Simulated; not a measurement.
# P2K6O8, revPBE: a self-consistent calculation at fixed positions

Program: an electronic-structure code (development build), plane waves with its own PAW datasets. The cell is a known structure type with other elements put in, at an estimated volume. It was generated, and needn't be a real material.

## Input

Lengths are in Å, energies in eV and positions fractional. Keys for the starting density, mixing and convergence are left out.

```yaml
crystal:
  lattice:
    - [6.785944, 0.0, 0.0]
    - [0.0, 6.785944, 0.0]
    - [0.0, 0.0, 6.785944]
  atoms:
    - { symbol: P, position: [0.0, 0.0, 0.0] }
    - { symbol: P, position: [0.5, 0.5, 0.5] }
    - { symbol: K, position: [0.5, 0.25, 0.0] }
    - { symbol: K, position: [0.75, 0.0, 0.5] }
    - { symbol: K, position: [0.5, 0.75, 0.0] }
    - { symbol: K, position: [0.25, 0.0, 0.5] }
    - { symbol: K, position: [0.0, 0.5, 0.25] }
    - { symbol: K, position: [0.0, 0.5, 0.75] }
    - { symbol: O, position: [0.345, 0.345, 0.345] }
    - { symbol: O, position: [0.845, 0.155, 0.155] }
    - { symbol: O, position: [0.655, 0.655, 0.345] }
    - { symbol: O, position: [0.155, 0.845, 0.155] }
    - { symbol: O, position: [0.345, 0.655, 0.655] }
    - { symbol: O, position: [0.845, 0.845, 0.845] }
    - { symbol: O, position: [0.655, 0.345, 0.655] }
    - { symbol: O, position: [0.155, 0.155, 0.845] }
kpoints:
  mp_grid: { grid: [3, 3, 3], shift: [0.0, 0.0, 0.0] }
magnetization:
  spin_polarized: false
scf:
  occupations: { method: fermi_dirac }
  lower_state_search: "off"
hamiltonian:
  pseudopotentials: { kind: paw }
  xc: revpbe
basis:
  ecutwfc: 420
```

## Result

- Free energy: -15318.7093 eV per cell, -957.4193 eV per atom (its zero depends on the PAW datasets)
- Energy extrapolated to zero smearing: -15318.7093 eV per cell
- Valence electrons: 112
- k-points at the start of the run: 4
- Spin: not polarised

Electrons near each atom are the smooth valence density's integral over a sphere (radii in Å: P 1.39, K 1.40, O 0.95). The spheres may overlap, only waves up to 11 Å⁻¹ are summed, and the values aren't ionic charges.

| Atom | Electrons |
|---|---|
| P 1 | 5.58 |
| P 2 | 5.58 |
| K 3 | 7.88 |
| K 4 | 7.88 |
| K 5 | 7.88 |
| K 6 | 7.88 |
| K 7 | 7.88 |
| K 8 | 7.88 |
| O 9 | 5.60 |
| O 10 | 5.60 |
| O 11 | 5.60 |
| O 12 | 5.60 |
| O 13 | 5.60 |
| O 14 | 5.60 |
| O 15 | 5.60 |
| O 16 | 5.60 |

Long-wave Fourier components of the smooth valence density, as its integral over the cell times exp(-iG·r), in electrons:

| h k l | d, Å | Re | Im |
|---|---|---|---|
| 0 1 1 | 4.798 | 6.35 | 0.00 |
| 0 1 -1 | 4.798 | 6.35 | 0.00 |
| 1 0 1 | 4.798 | 6.35 | 0.00 |
| 1 0 -1 | 4.798 | 6.35 | 0.00 |
| 1 1 0 | 4.798 | 6.35 | 0.00 |
| 1 -1 0 | 4.798 | 6.35 | 0.00 |
| 0 0 2 | 3.393 | 0.41 | 0.00 |
| 0 2 0 | 3.393 | 0.41 | 0.00 |
| 2 0 0 | 3.393 | 0.41 | 0.00 |
| 0 1 2 | 3.035 | 20.6 | 0.00 |
| 0 1 -2 | 3.035 | 20.6 | 0.00 |
| 0 2 1 | 3.035 | -20.6 | 0.00 |
| 0 2 -1 | 3.035 | -20.6 | 0.00 |
| 1 0 2 | 3.035 | -20.6 | 0.00 |

This state isn't known to be the ground state.
